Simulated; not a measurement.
# F7Sc2Ge2, PBE: a self-consistent calculation at fixed positions

Program: an electronic-structure code (development build), plane waves with its own PAW datasets. The cell is a slab in vacuum. It was generated, and needn't be a real material.

## Input

Lengths are in Å, energies in eV and positions fractional. Keys for the starting density, mixing and convergence are left out.

```yaml
crystal:
  lattice:
    - [5.730265, 0.0, 0.0]
    - [0.755469, -4.984212, 0.0]
    - [0.0, 0.0, 13.54554]
  atoms:
    - { symbol: F, position: [0.232818, 0.915592, 0.230039] }
    - { symbol: F, position: [0.870843, 0.236344, 0.049122] }
    - { symbol: F, position: [0.499418, 0.304683, 0.168238] }
    - { symbol: F, position: [0.820972, 0.986782, 0.365988] }
    - { symbol: F, position: [0.874933, 0.604542, 0.196998] }
    - { symbol: F, position: [0.103674, 0.475214, 0.366087] }
    - { symbol: F, position: [0.575453, 0.737465, 0.050114] }
    - { symbol: Sc, position: [0.247123, 0.023689, 0.072439] }
    - { symbol: Sc, position: [0.459077, 0.178462, 0.323434] }
    - { symbol: Ge, position: [0.023132, 0.747615, 0.294461] }
    - { symbol: Ge, position: [0.704108, 0.454964, 0.115933] }
kpoints:
  mp_grid: { grid: [3, 4, 1], shift: [0.5, 0.5, 0.0] }
magnetization:
  spin_polarized: false
scf:
  occupations: { method: fermi_dirac }
  lower_state_search: "off"
hamiltonian:
  pseudopotentials: { kind: paw }
  xc: pbe
basis:
  ecutwfc: 420
```

## Result

- Free energy: -18514.0048 eV per cell, -1683.0913 eV per atom (its zero depends on the PAW datasets)
- Energy extrapolated to zero smearing: -18513.7921 eV per cell
- Valence electrons: 99
- k-points at the start of the run: 6
- Spin: not polarised

Electrons near each atom are the smooth valence density's integral over a sphere (radii in Å: F 0.96, Sc 1.40, Ge 1.40). The spheres may overlap, only waves up to 11 Å⁻¹ are summed, and the values aren't ionic charges.

| Atom | Electrons |
|---|---|
| F 1 | 6.79 |
| F 2 | 6.86 |
| F 3 | 6.87 |
| F 4 | 6.73 |
| F 5 | 6.89 |
| F 6 | 6.80 |
| F 7 | 6.78 |
| Sc 8 | 9.45 |
| Sc 9 | 9.41 |
| Ge 10 | 14.83 |
| Ge 11 | 16.08 |

Long-wave Fourier components of the smooth valence density, as its integral over the cell times exp(-iG·r), in electrons:

| h k l | d, Å | Re | Im |
|---|---|---|---|
| 0 0 1 | 13.546 | 21.6 | -70.2 |
| 0 0 2 | 6.773 | -14.9 | -11.7 |
| 1 0 0 | 5.666 | 5.60 | 6.36 |
| 1 0 1 | 5.227 | -8.40 | 2.33 |
| 1 0 -1 | 5.227 | -11.8 | 15.2 |
| 0 1 0 | 4.984 | -1.00 | 0.38 |
| 0 1 1 | 4.678 | -1.41 | -2.67 |
| 0 1 -1 | 4.678 | -7.67 | -6.12 |
| 0 0 3 | 4.515 | 15.7 | -16.2 |
| 1 0 2 | 4.346 | 2.70 | 20.9 |
| 1 0 -2 | 4.346 | -18.0 | -6.34 |
| 1 1 0 | 4.056 | 0.33 | -0.80 |
| 0 1 2 | 4.014 | -4.38 | 1.40 |
| 0 1 -2 | 4.014 | 6.83 | -19.4 |

This state isn't known to be the ground state.
